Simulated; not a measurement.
# Ba2YO6Bi, Hartree-Fock: a self-consistent calculation at fixed positions

Program: an electronic-structure code (development build), plane waves with its own PAW datasets. The cell is a known structure type with other elements put in, at an estimated volume. It was generated, and needn't be a real material.

## Input

Lengths are in Å, energies in eV and positions fractional. Keys for the starting density, mixing and convergence are left out.

```yaml
crystal:
  lattice:
    - [0.0, 4.32954, 4.32954]
    - [4.32954, 0.0, 4.32954]
    - [4.32954, 4.32954, 0.0]
  atoms:
    - { symbol: Ba, position: [0.25, 0.25, 0.25] }
    - { symbol: Ba, position: [0.75, 0.75, 0.75] }
    - { symbol: "Y", position: [0.5, 0.5, 0.5] }
    - { symbol: O, position: [0.75, 0.25, 0.25] }
    - { symbol: O, position: [0.25, 0.75, 0.25] }
    - { symbol: O, position: [0.25, 0.75, 0.75] }
    - { symbol: O, position: [0.75, 0.25, 0.75] }
    - { symbol: O, position: [0.25, 0.25, 0.75] }
    - { symbol: O, position: [0.75, 0.75, 0.25] }
    - { symbol: Bi, position: [0.0, 0.0, 0.0] }
kpoints:
  mp_grid: { grid: [2, 2, 2], shift: [0, 0, 0] }
magnetization:
  spin_polarized: false
scf:
  occupations: { method: fermi_dirac, width: 0.0115 }
hamiltonian:
  pseudopotentials: { kind: paw }
  xc: hf
basis:
  ecutwfc: 420
```

## Result

The hybrid ran on the mesh above. Its free energy and density were then corrected to a 4×4×4 mesh, by adding the change that a PBE run showed between the two meshes.

- Free energy: -31194.9781 eV per cell, -3119.4978 eV per atom (its zero depends on the PAW datasets)
- Valence electrons: 82
- k-points at the start of the run: 3
- Spin: not polarised

Electrons near each atom are the smooth valence density's integral over a sphere (radii in Å: Ba 1.40, Y 1.40, O 0.95, Bi 1.40). The spheres may overlap, only waves up to 11 Å⁻¹ are summed, and the values aren't ionic charges.

| Atom | Electrons |
|---|---|
| Ba 1 | 7.26 |
| Ba 2 | 7.26 |
| Y 3 | 9.16 |
| O 4 | 5.79 |
| O 5 | 5.79 |
| O 6 | 5.79 |
| O 7 | 5.79 |
| O 8 | 5.79 |
| O 9 | 5.79 |
| Bi 10 | 12.70 |

Long-wave Fourier components of the smooth valence density, as its integral over the cell times exp(-iG·r), in electrons:

| h k l | d, Å | Re | Im |
|---|---|---|---|
| 0 0 1 | 4.999 | 3.26 | 0.00 |
| 0 1 0 | 4.999 | 3.26 | 0.00 |
| 1 0 0 | 4.999 | 3.26 | 0.00 |
| 1 1 1 | 4.999 | 3.26 | 0.00 |
| 0 1 1 | 4.330 | 17.2 | 0.00 |
| 1 0 1 | 4.330 | 17.2 | 0.00 |
| 1 1 0 | 4.330 | 17.2 | 0.00 |
| 0 1 -1 | 3.061 | 10.8 | 0.00 |
| 1 0 -1 | 3.061 | 10.8 | 0.00 |
| 1 1 2 | 3.061 | 10.8 | 0.00 |
| 1 2 1 | 3.061 | 10.8 | 0.00 |
| 1 -1 0 | 3.061 | 10.8 | 0.00 |
| 2 1 1 | 3.061 | 10.8 | 0.00 |
| 0 1 2 | 2.611 | 2.21 | 0.00 |

This state isn't known to be the ground state.
